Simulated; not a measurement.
# Ni4Au2O8, a composed functional: a self-consistent calculation at fixed positions

Program: an electronic-structure code (development build), plane waves with its own PAW datasets. The cell is a known structure type with other elements put in, at an estimated volume. It was generated, and needn't be a real material.

## Input

Lengths are in Å, energies in eV and positions fractional. Keys for the starting density, mixing and convergence are left out.

```yaml
crystal:
  lattice:
    - [-2.89143118, 0.0, 4.86159156]
    - [2.89143118, 0.0, 4.86159156]
    - [2.89143118, 5.66320908, 0.0]
  atoms:
    - { symbol: Ni, position: [0.48166, 0.48166, 0.25] }
    - { symbol: Ni, position: [0.76834, 0.76834, 0.25] }
    - { symbol: Ni, position: [0.51834, 0.51834, 0.75] }
    - { symbol: Ni, position: [0.23166, 0.23166, 0.75] }
    - { symbol: Au, position: [0.125, 0.125, 0.25] }
    - { symbol: Au, position: [0.875, 0.875, 0.75] }
    - { symbol: O, position: [0.32268, 0.13702, 0.09838] }
    - { symbol: O, position: [0.13702, 0.32268, 0.40162] }
    - { symbol: O, position: [0.2646, 0.7757, 0.40162] }
    - { symbol: O, position: [0.7757, 0.2646, 0.09838] }
    - { symbol: O, position: [0.67732, 0.86298, 0.90162] }
    - { symbol: O, position: [0.86298, 0.67732, 0.59838] }
    - { symbol: O, position: [0.7354, 0.2243, 0.59838] }
    - { symbol: O, position: [0.2243, 0.7354, 0.90162] }
kpoints:
  mp_grid: { grid: [4, 4, 3], shift: [0.5, 0.5, 0.5] }
magnetization:
  spin_polarized: false
scf:
  occupations: { method: fermi_dirac }
  lower_state_search: "off"
hamiltonian:
  pseudopotentials: { kind: paw }
  xc: { exchange: r2scan, correlation: pbe }
basis:
  ecutwfc: 500
```

## Result

- Free energy: -54211.9974 eV per cell, -3872.2855 eV per atom (its zero depends on the PAW datasets)
- Energy extrapolated to zero smearing: -54211.7864 eV per cell
- Valence electrons: 158
- k-points at the start of the run: 16
- Spin: not polarised

Electrons near each atom are the smooth valence density's integral over a sphere (radii in Å: Ni 1.38, Au 1.40, O 0.95). The spheres may overlap, only waves up to 11 Å⁻¹ are summed, and the values aren't ionic charges.

| Atom | Electrons |
|---|---|
| Ni 1 | 17.43 |
| Ni 2 | 17.43 |
| Ni 3 | 17.43 |
| Ni 4 | 17.43 |
| Au 5 | 21.14 |
| Au 6 | 21.14 |
| O 7 | 5.99 |
| O 8 | 5.99 |
| O 9 | 5.99 |
| O 10 | 5.99 |
| O 11 | 5.99 |
| O 12 | 5.99 |
| O 13 | 5.99 |
| O 14 | 5.99 |

Long-wave Fourier components of the smooth valence density, as its integral over the cell times exp(-iG·r), in electrons:

| h k l | d, Å | Re | Im |
|---|---|---|---|
| 0 1 0 | 4.551 | -3.75 | 0.00 |
| 0 1 1 | 4.551 | 3.75 | 0.00 |
| 1 0 0 | 4.551 | -3.75 | 0.00 |
| 1 0 -1 | 4.551 | -3.75 | 0.00 |
| 1 1 1 | 3.689 | -18.8 | 0.00 |
| 1 1 -1 | 3.689 | 18.8 | 0.00 |
| 0 1 2 | 3.006 | -7.00 | 0.00 |
| 0 1 -1 | 3.006 | 7.00 | 0.00 |
| 1 0 1 | 3.006 | -7.00 | 0.00 |
| 1 0 -2 | 3.006 | -7.00 | 0.00 |
| 0 0 2 | 2.832 | -63.3 | 0.00 |
| 1 2 0 | 2.743 | -52.5 | 0.00 |
| 1 2 1 | 2.743 | -52.5 | 0.00 |
| 2 1 0 | 2.743 | -52.5 | 0.00 |

This state isn't known to be the ground state.
